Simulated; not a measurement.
# Er2Sn2Ti8, PBE: a self-consistent calculation at fixed positions

Program: an electronic-structure code (development build), plane waves with its own PAW datasets. The cell is a known structure type with other elements put in, at an estimated volume. It was generated, and needn't be a real material.

## Input

Lengths are in Å, energies in eV and positions fractional. Keys for the starting density, mixing and convergence are left out.

```yaml
crystal:
  lattice:
    - [3.67234763, 7.34469526, 3.67234763]
    - [3.67234763, 0.0, 3.67234763]
    - [-3.67234763, 0.0, 3.67234763]
  atoms:
    - { symbol: Er, position: [0.0, 0.0, 0.0], spin: 3.0 }
    - { symbol: Er, position: [0.5, 0.0, 0.5], spin: -3.0 }
    - { symbol: Sn, position: [0.25, 0.25, 0.0] }
    - { symbol: Sn, position: [0.75, 0.25, 0.5] }
    - { symbol: Ti, position: [0.123, 0.623, 0.5], spin: 1.0 }
    - { symbol: Ti, position: [0.623, 0.623, 0.0], spin: -1.0 }
    - { symbol: Ti, position: [0.377, 0.623, 0.754], spin: 1.0 }
    - { symbol: Ti, position: [0.877, 0.623, 0.254], spin: -1.0 }
    - { symbol: Ti, position: [0.377, 0.623, 0.246], spin: 1.0 }
    - { symbol: Ti, position: [0.877, 0.623, 0.746], spin: -1.0 }
    - { symbol: Ti, position: [0.123, 0.131, 0.5], spin: 1.0 }
    - { symbol: Ti, position: [0.623, 0.131, 0.0], spin: -1.0 }
kpoints:
  mp_grid: { grid: [3, 4, 4], shift: [0.5, 0.0, 0.0] }
magnetization:
  spin_polarized: true
scf:
  occupations: { method: fermi_dirac }
hamiltonian:
  pseudopotentials: { kind: paw }
  xc: pbe
basis:
  ecutwfc: 420
```

## Result

- Free energy: -56216.3889 eV per cell, -4684.6991 eV per atom (its zero depends on the PAW datasets)
- Energy extrapolated to zero smearing: -56215.9611 eV per cell
- Valence electrons: 168
- k-points at the start of the run: 21
- Spin: collinear
- Total spin moment of the cell: about 0.0 μB

Electrons near each atom are the smooth valence density's integral over a sphere (radii in Å: Er 1.40, Sn 1.40, Ti 1.40). The spheres may overlap, only waves up to 11 Å⁻¹ are summed, and the values aren't ionic charges. The spin moments are the program's own, from other spheres that don't overlap.

| Atom | Electrons | Spin moment, μB |
|---|---|---|
| Er 1 | 20.28 | 2.67 |
| Er 2 | 20.28 | -2.67 |
| Sn 3 | 12.48 | 0.00 |
| Sn 4 | 12.48 | 0.00 |
| Ti 5 | 11.39 | -0.02 |
| Ti 6 | 11.39 | 0.05 |
| Ti 7 | 11.39 | 0.02 |
| Ti 8 | 11.39 | -0.05 |
| Ti 9 | 11.39 | 0.02 |
| Ti 10 | 11.39 | -0.05 |
| Ti 11 | 11.39 | -0.02 |
| Ti 12 | 11.39 | 0.05 |

Long-wave Fourier components of the smooth valence density, as its integral over the cell times exp(-iG·r), in electrons:

| h k l | d, Å | Re | Im |
|---|---|---|---|
| 0 1 0 | 4.240 | 7.88 | 4.34 |
| 1 0 1 | 4.240 | 7.89 | 4.34 |
| 1 0 -1 | 4.240 | 7.89 | 4.34 |
| 2 1 0 | 4.240 | 7.89 | -4.34 |
| 1 1 1 | 3.672 | 15.2 | 0.00 |
| 1 1 -1 | 3.672 | 15.2 | 0.00 |
| 2 0 0 | 3.672 | 15.2 | 0.00 |
| 0 0 2 | 2.597 | 40.5 | 0.00 |
| 1 -1 1 | 2.597 | 40.6 | 0.00 |
| 1 -1 -1 | 2.597 | 40.6 | 0.00 |
| 2 2 0 | 2.597 | 40.5 | 0.00 |
| 3 1 1 | 2.597 | 40.6 | 0.00 |
| 3 1 -1 | 2.597 | 40.6 | 0.00 |
| 0 1 2 | 2.215 | 37.8 | -27.5 |

This state isn't known to be the ground state. An open f shell has many self-consistent states, and a run often ends in a higher one.
